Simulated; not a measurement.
# Au4K2, a composed functional: a self-consistent calculation at fixed positions

Program: an electronic-structure code (development build), plane waves with its own PAW datasets. The cell is a known structure type with other elements put in, at an estimated volume, with no exact symmetry. It was generated, and needn't be a real material.

## Input

Lengths are in Å, energies in eV and positions fractional. Keys for the starting density, mixing and convergence are left out.

```yaml
crystal:
  lattice:
    - [0.02139046, 4.67988043, 0.00415984]
    - [3.67174776, -2.31961684, 3.96910487]
    - [3.7111791, 2.35319416, -3.98576711]
  atoms:
    - { symbol: Au, position: [0.267753, 0.303893, 0.075122] }
    - { symbol: Au, position: [0.364972, 0.852522, 0.690916] }
    - { symbol: Au, position: [0.676351, 0.067521, 0.243923] }
    - { symbol: Au, position: [0.638232, 0.728033, 0.962784] }
    - { symbol: K, position: [0.912142, 0.694406, 0.336111] }
    - { symbol: K, position: [0.012936, 0.311166, 0.696429] }
kpoints:
  mp_grid: { grid: [5, 4, 4], shift: [0.5, 0.5, 0.5] }
magnetization:
  spin_polarized: false
scf:
  occupations: { method: gaussian, width: 0.0766 }
  lower_state_search: "off"
hamiltonian:
  pseudopotentials: { kind: paw }
  xc: { exchange: r2scan, correlation: pbe }
basis:
  ecutwfc: 500
```

## Result

- Free energy: -55730.7806 eV per cell, -9288.4634 eV per atom (its zero depends on the PAW datasets)
- Energy extrapolated to zero smearing: -55730.7782 eV per cell
- Valence electrons: 94
- k-points at the start of the run: 40
- Spin: not polarised

Electrons near each atom are the smooth valence density's integral over a sphere (radii in Å: Au 1.40, K 1.40). The spheres may overlap, only waves up to 11 Å⁻¹ are summed, and the values aren't ionic charges.

| Atom | Electrons |
|---|---|
| Au 1 | 18.05 |
| Au 2 | 17.87 |
| Au 3 | 18.19 |
| Au 4 | 18.19 |
| K 5 | 7.96 |
| K 6 | 7.93 |

Long-wave Fourier components of the smooth valence density, as its integral over the cell times exp(-iG·r), in electrons:

| h k l | d, Å | Re | Im |
|---|---|---|---|
| 0 0 1 | 5.425 | 18.9 | -4.08 |
| 0 1 0 | 5.400 | 11.8 | 7.20 |
| 1 0 0 | 4.037 | -15.3 | 1.49 |
| 1 -1 1 | 4.031 | 26.0 | 2.83 |
| 0 1 -1 | 3.979 | 8.59 | -0.11 |
| 1 0 1 | 3.969 | 5.12 | -1.76 |
| 1 -1 0 | 3.936 | 0.05 | 20.8 |
| 0 1 1 | 3.691 | -21.7 | -7.12 |
| 1 -1 2 | 2.812 | 39.4 | 3.13 |
| 1 1 0 | 2.809 | -21.3 | -4.50 |
| 1 0 -1 | 2.804 | -22.3 | 2.66 |
| 1 -2 1 | 2.793 | 8.57 | 5.27 |
| 1 0 2 | 2.736 | -21.8 | 0.20 |
| 1 1 1 | 2.732 | 17.0 | 6.84 |

This state isn't known to be the ground state.
